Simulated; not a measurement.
# Cl2Br4, PBE: a self-consistent calculation at fixed positions

Program: an electronic-structure code (development build), plane waves with its own PAW datasets. The cell is a known structure type with other elements put in, then strained and with its atoms displaced. It was generated, and needn't be a real material.

## Input

Lengths are in Å, energies in eV and positions fractional. Keys for the starting density, mixing and convergence are left out.

```yaml
crystal:
  lattice:
    - [2.234474, 3.424641, -0.094951]
    - [2.223308, -3.417044, -0.009145]
    - [0.280618, 0.157381, -12.306594]
  atoms:
    - { symbol: Cl, position: [0.164777, 0.834094, 0.505353] }
    - { symbol: Cl, position: [0.843485, 0.150684, 0.002582] }
    - { symbol: Br, position: [0.904713, 0.106541, 0.638545] }
    - { symbol: Br, position: [0.090998, 0.904311, 0.133329] }
    - { symbol: Br, position: [0.578913, 0.435444, 0.870148] }
    - { symbol: Br, position: [0.434455, 0.559233, 0.374137] }
kpoints:
  mp_grid: { grid: [5, 5, 2], shift: [0.0, 0.5, 0.0] }
magnetization:
  spin_polarized: false
scf:
  occupations: { method: fermi_dirac }
  lower_state_search: "off"
hamiltonian:
  pseudopotentials: { kind: paw }
  xc: pbe
basis:
  ecutwfc: 420
```

## Result

- Free energy: -13289.9343 eV per cell, -2214.9891 eV per atom (its zero depends on the PAW datasets)
- Energy extrapolated to zero smearing: -13289.8308 eV per cell
- Valence electrons: 42
- k-points at the start of the run: 26
- Spin: not polarised

Electrons near each atom are the smooth valence density's integral over a sphere (radii in Å: Cl 1.28, Br 1.40). The spheres may overlap, only waves up to 11 Å⁻¹ are summed, and the values aren't ionic charges.

| Atom | Electrons |
|---|---|
| Cl 1 | 6.02 |
| Cl 2 | 6.02 |
| Br 3 | 5.88 |
| Br 4 | 5.90 |
| Br 5 | 5.86 |
| Br 6 | 5.88 |

Long-wave Fourier components of the smooth valence density, as its integral over the cell times exp(-iG·r), in electrons:

| h k l | d, Å | Re | Im |
|---|---|---|---|
| 0 0 1 | 12.294 | 0.04 | 0.38 |
| 0 0 2 | 6.147 | 9.71 | -0.46 |
| 0 0 3 | 4.098 | 0.04 | -0.35 |
| 1 0 0 | 3.737 | 4.11 | 0.26 |
| 0 1 0 | 3.728 | 3.77 | -0.11 |
| 1 0 1 | 3.629 | -4.77 | 6.75 |
| 0 1 1 | 3.593 | 5.66 | -6.08 |
| 0 1 -1 | 3.544 | -4.42 | -5.95 |
| 1 0 -1 | 3.524 | 5.47 | 6.41 |
| 1 -1 0 | 3.420 | 3.67 | 0.10 |
| 1 -1 1 | 3.317 | -0.42 | -0.96 |
| 1 -1 -1 | 3.274 | 1.37 | -0.09 |
| 1 0 2 | 3.270 | 3.10 | -11.5 |
| 0 1 2 | 3.224 | 3.51 | -10.5 |

This state isn't known to be the ground state.
